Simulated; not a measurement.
# CrF6K2Na, LDA: a self-consistent calculation at fixed positions

Program: an electronic-structure code (development build), plane waves with its own PAW datasets. The cell is a slab in vacuum. It was generated, and needn't be a real material.

## Input

Lengths are in Å, energies in eV and positions fractional. Keys for the starting density, mixing and convergence are left out.

```yaml
crystal:
  lattice:
    - [5.901417, 0.0, 0.0]
    - [-3.088424, 9.926414, 0.0]
    - [0.0, 0.0, 19.01283843]
  atoms:
    - { symbol: Cr, position: [0.976776, 0.046194, 0.44706634], spin: 3.0 }
    - { symbol: F, position: [0.519584, 0.626545, 0.5455697] }
    - { symbol: F, position: [0.011995, 0.129028, 0.54275813] }
    - { symbol: F, position: [0.120292, 0.927677, 0.47192064] }
    - { symbol: F, position: [0.647593, 0.413066, 0.48190896] }
    - { symbol: F, position: [0.974638, 0.609004, 0.54833548] }
    - { symbol: F, position: [0.679374, 0.93085, 0.47452951] }
    - { symbol: K, position: [0.162239, 0.400854, 0.48134126] }
    - { symbol: K, position: [0.529334, 0.13236, 0.55293367] }
    - { symbol: Na, position: [0.309915, 0.763396, 0.50844617] }
kpoints:
  mp_grid: { grid: [3, 2, 1], shift: [0.0, 0.0, 0.0] }
magnetization:
  spin_polarized: true
scf:
  occupations: { method: fermi_dirac }
hamiltonian:
  pseudopotentials: { kind: paw }
  xc: lda
efield:
  axis: 3
  dipole_correction: true
basis:
  ecutwfc: 420
```

## Result

- Free energy: -12543.2915 eV per cell, -1254.3291 eV per atom (its zero depends on the PAW datasets)
- Energy extrapolated to zero smearing: -12543.1690 eV per cell
- Valence electrons: 83
- k-points at the start of the run: 4
- Spin: collinear
- Total spin moment of the cell: about 3.0 μB

Electrons near each atom are the smooth valence density's integral over a sphere (radii in Å: Cr 1.40, F 0.96, K 1.40, Na 1.40). The spheres may overlap, only waves up to 11 Å⁻¹ are summed, and the values aren't ionic charges. The spin moments are the program's own, from other spheres that don't overlap.

| Atom | Electrons | Spin moment, μB |
|---|---|---|
| Cr 1 | 13.79 | 2.53 |
| F 2 | 6.50 | -0.32 |
| F 3 | 6.63 | 0.03 |
| F 4 | 6.70 | 0.04 |
| F 5 | 6.54 | -0.15 |
| F 6 | 6.49 | -0.35 |
| F 7 | 6.66 | 0.04 |
| K 8 | 7.78 | 0.00 |
| K 9 | 7.77 | 0.00 |
| Na 10 | 8.28 | 0.00 |

Long-wave Fourier components of the smooth valence density, as its integral over the cell times exp(-iG·r), in electrons:

| h k l | d, Å | Re | Im |
|---|---|---|---|
| 0 0 1 | 19.013 | -79.8 | 0.75 |
| 0 1 0 | 9.926 | 12.8 | 0.80 |
| 0 0 2 | 9.506 | 70.9 | -1.27 |
| 0 1 1 | 8.799 | -13.1 | -5.81 |
| 0 1 -1 | 8.799 | -10.8 | 3.60 |
| 0 1 2 | 6.866 | 11.7 | 10.7 |
| 0 1 -2 | 6.866 | 7.32 | -6.81 |
| 0 0 3 | 6.338 | -57.6 | 1.33 |
| 1 -1 0 | 5.678 | 6.97 | 7.44 |
| 1 0 0 | 5.635 | 10.2 | -1.91 |
| 1 -1 1 | 5.440 | -4.43 | -12.0 |
| 1 -1 -1 | 5.440 | -8.37 | -2.49 |
| 1 0 1 | 5.403 | -9.32 | -2.50 |
| 1 0 -1 | 5.403 | -9.71 | 6.74 |

This state isn't known to be the ground state.
